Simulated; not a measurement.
# Sn2GeHo3Ni3, a composed functional: a self-consistent calculation at fixed positions

Program: an electronic-structure code (development build), plane waves with its own PAW datasets. The cell is a crystal's, with a point defect. It was generated, and needn't be a real material.

## Input

Lengths are in Å, energies in eV and positions fractional. Keys for the starting density, mixing and convergence are left out.

```yaml
crystal:
  lattice:
    - [3.591435, 6.243473, 0.002608]
    - [-3.632595, 6.267237, 0.042179]
    - [-0.024108, 0.015753, 4.44861]
  atoms:
    - { symbol: Sn, position: [0.269384, 0.764513, 0.946666] }
    - { symbol: Sn, position: [0.738123, 0.978753, 0.947039] }
    - { symbol: Ge, position: [0.935434, 0.275526, 0.013625] }
    - { symbol: Ho, position: [0.586288, 0.40437, 0.479273] }
    - { symbol: Ho, position: [0.44234, 0.000135, 0.533036] }
    - { symbol: Ho, position: [0.021612, 0.547083, 0.479031] }
    - { symbol: Ni, position: [0.04202, 0.003409, 0.48284] }
    - { symbol: Ni, position: [0.2891, 0.338205, 0.005796] }
    - { symbol: Ni, position: [0.691047, 0.651365, 0.988715] }
kpoints:
  mp_grid: { grid: [3, 3, 4], shift: [0.5, 0.0, 0.5] }
magnetization:
  spin_polarized: false
scf:
  occupations: { method: gaussian, width: 0.2312 }
  lower_state_search: "off"
hamiltonian:
  pseudopotentials: { kind: paw }
  xc: { exchange: { slater: 0.23, rpbe: 0.77 }, correlation: pbe }
basis:
  ecutwfc: 420
```

## Result

- Free energy: -67481.2700 eV per cell, -7497.9189 eV per atom (its zero depends on the PAW datasets)
- Energy extrapolated to zero smearing: -67480.2942 eV per cell
- Valence electrons: 159
- k-points at the start of the run: 18
- Spin: not polarised

Electrons near each atom are the smooth valence density's integral over a sphere (radii in Å: Sn 1.40, Ge 1.40, Ho 1.40, Ni 1.38). The spheres may overlap, only waves up to 11 Å⁻¹ are summed, and the values aren't ionic charges.

| Atom | Electrons |
|---|---|
| Sn 1 | 12.24 |
| Sn 2 | 12.30 |
| Ge 3 | 12.82 |
| Ho 4 | 18.92 |
| Ho 5 | 19.00 |
| Ho 6 | 18.91 |
| Ni 7 | 17.35 |
| Ni 8 | 17.37 |
| Ni 9 | 17.58 |

Long-wave Fourier components of the smooth valence density, as its integral over the cell times exp(-iG·r), in electrons:

| h k l | d, Å | Re | Im |
|---|---|---|---|
| 0 1 0 | 6.273 | -5.21 | -4.90 |
| 1 1 0 | 6.255 | -8.12 | -7.44 |
| 1 0 0 | 6.238 | 0.41 | 0.52 |
| 0 0 1 | 4.448 | -2.06 | 3.95 |
| 0 1 1 | 3.651 | -17.5 | 11.8 |
| 1 1 1 | 3.637 | -10.9 | -5.65 |
| 1 0 -1 | 3.632 | -3.53 | 13.5 |
| 1 2 0 | 3.622 | 17.4 | -8.54 |
| 1 1 -1 | 3.613 | -10.1 | -0.31 |
| 1 0 1 | 3.612 | -2.95 | 0.52 |
| 1 -1 0 | 3.612 | 5.17 | -5.66 |
| 0 1 -1 | 3.607 | -4.90 | -4.81 |
| 2 1 0 | 3.601 | 19.2 | 1.86 |
| 0 2 0 | 3.137 | 24.2 | 10.8 |

This state isn't known to be the ground state.
